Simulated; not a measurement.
# Pd2Si2Y, a composed functional: a self-consistent calculation at fixed positions

Program: an electronic-structure code (development build), plane waves with its own PAW datasets. The cell is a known structure type with other elements put in, at an estimated volume. It was generated, and needn't be a real material.

## Input

Lengths are in Å, energies in eV and positions fractional. Keys for the starting density, mixing and convergence are left out.

```yaml
crystal:
  lattice:
    - [0.0, 3.929688, 0.0]
    - [3.929688, 0.0, 0.0]
    - [1.964844, 1.964844, -5.006295]
  atoms:
    - { symbol: Pd, position: [0.75, 0.25, 0.5] }
    - { symbol: Pd, position: [0.25, 0.75, 0.5] }
    - { symbol: Si, position: [0.368, 0.368, 0.264] }
    - { symbol: Si, position: [0.632, 0.632, 0.736] }
    - { symbol: "Y", position: [0.0, 0.0, 0.0] }
kpoints:
  mp_grid: { grid: [5, 5, 4], shift: [0.0, 0.0, 0.5] }
magnetization:
  spin_polarized: false
scf:
  occupations: { method: fermi_dirac }
  lower_state_search: "off"
hamiltonian:
  pseudopotentials: { kind: paw }
  xc:
    exchange: { pbe: { weight: 1.0, kappa: 0.852, mu: 0.2482 } }
    correlation: lda
basis:
  ecutwfc: 420
```

## Result

- Free energy: -19316.3720 eV per cell, -3863.2744 eV per atom (its zero depends on the PAW datasets)
- Energy extrapolated to zero smearing: -19316.3291 eV per cell
- Valence electrons: 55
- k-points at the start of the run: 30
- Spin: not polarised

Electrons near each atom are the smooth valence density's integral over a sphere (radii in Å: Pd 1.40, Si 1.40, Y 1.40). The spheres may overlap, only waves up to 11 Å⁻¹ are summed, and the values aren't ionic charges.

| Atom | Electrons |
|---|---|
| Pd 1 | 18.01 |
| Pd 2 | 18.01 |
| Si 3 | 4.17 |
| Si 4 | 4.17 |
| Y 5 | 8.96 |

Long-wave Fourier components of the smooth valence density, as its integral over the cell times exp(-iG·r), in electrons:

| h k l | d, Å | Re | Im |
|---|---|---|---|
| 0 0 1 | 5.006 | -22.8 | 0.00 |
| 0 1 0 | 3.658 | 4.06 | 0.00 |
| 0 1 1 | 3.658 | 4.07 | 0.00 |
| 1 0 0 | 3.658 | 4.06 | 0.00 |
| 1 0 1 | 3.658 | 4.07 | 0.00 |
| 1 1 1 | 2.779 | -15.4 | 0.00 |
| 1 -1 0 | 2.779 | -15.4 | 0.00 |
| 0 1 2 | 2.544 | 5.28 | 0.00 |
| 0 1 -1 | 2.544 | 5.28 | 0.00 |
| 1 0 2 | 2.544 | 5.28 | 0.00 |
| 1 0 -1 | 2.544 | 5.28 | 0.00 |
| 0 0 2 | 2.503 | 22.7 | 0.00 |
| 1 1 0 | 2.430 | 23.0 | 0.00 |
| 1 1 2 | 2.430 | 23.0 | 0.00 |

This state isn't known to be the ground state.
